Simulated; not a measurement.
# O3PbTi, a composed functional: a self-consistent calculation at fixed positions

Program: an electronic-structure code (development build), plane waves with its own PAW datasets. The cell is strained, with displaced atoms. It was generated, and needn't be a real material.

## Input

Lengths are in Å, energies in eV and positions fractional. Keys for the starting density, mixing and convergence are left out.

```yaml
crystal:
  lattice:
    - [4.00050966, -0.00151954, -0.03236136]
    - [-0.00151954, 3.94080072, 0.03102345]
    - [-0.0342754, 0.03285836, 4.24361006]
  atoms:
    - { symbol: O, position: [0.50799458, 0.00470554, 0.59759741] }
    - { symbol: O, position: [0.98489841, 0.48493698, 0.62290397] }
    - { symbol: O, position: [0.49179374, 0.49562177, 0.13722949] }
    - { symbol: Pb, position: [0.99424857, 0.9955924, 0.01331174] }
    - { symbol: Ti, position: [0.48351792, 0.50435808, 0.52834697] }
kpoints:
  mp_grid: { grid: [5, 5, 4], shift: [0.0, 0.0, 0.0] }
magnetization:
  spin_polarized: false
scf:
  occupations: { method: fermi_dirac }
  lower_state_search: "off"
hamiltonian:
  pseudopotentials: { kind: paw }
  xc:
    exchange: { pbe: { weight: 1.0, kappa: 0.979, mu: 0.2543 } }
    correlation: lda
basis:
  ecutwfc: 420
```

## Result

- Free energy: -16343.6265 eV per cell, -3268.7253 eV per atom (its zero depends on the PAW datasets)
- Energy extrapolated to zero smearing: -16343.6265 eV per cell
- Valence electrons: 44
- k-points at the start of the run: 51
- Spin: not polarised

Electrons near each atom are the smooth valence density's integral over a sphere (radii in Å: O 0.95, Pb 1.40, Ti 1.40). The spheres may overlap, only waves up to 11 Å⁻¹ are summed, and the values aren't ionic charges.

| Atom | Electrons |
|---|---|
| O 1 | 5.73 |
| O 2 | 5.71 |
| O 3 | 5.80 |
| Pb 4 | 11.79 |
| Ti 5 | 12.18 |

Long-wave Fourier components of the smooth valence density, as the integral over the cell of the density times exp(-iG·r), in electrons:

| h k l | d, Å | Re | Im |
|---|---|---|---|
| 0 0 1 | 4.243 | -3.78 | 3.47 |
| 1 0 0 | 4.000 | -4.36 | -0.06 |
| 0 1 0 | 3.940 | -4.36 | -0.29 |
| 1 0 -1 | 2.934 | 12.2 | -1.75 |
| 0 1 1 | 2.910 | 11.0 | 1.35 |
| 1 0 1 | 2.887 | 11.1 | 2.40 |
| 0 1 -1 | 2.865 | 10.3 | -0.65 |
| 1 -1 0 | 2.808 | 9.35 | 1.14 |
| 1 1 0 | 2.806 | 9.45 | 0.83 |
| 1 -1 -1 | 2.366 | 8.22 | 6.44 |
| 1 1 -1 | 2.341 | 7.39 | 7.38 |
| 1 1 1 | 2.340 | 8.38 | -6.64 |
| 1 -1 1 | 2.318 | 7.77 | -7.71 |
| 0 0 2 | 2.121 | 10.2 | -12.4 |

This state isn't known to be the ground state.
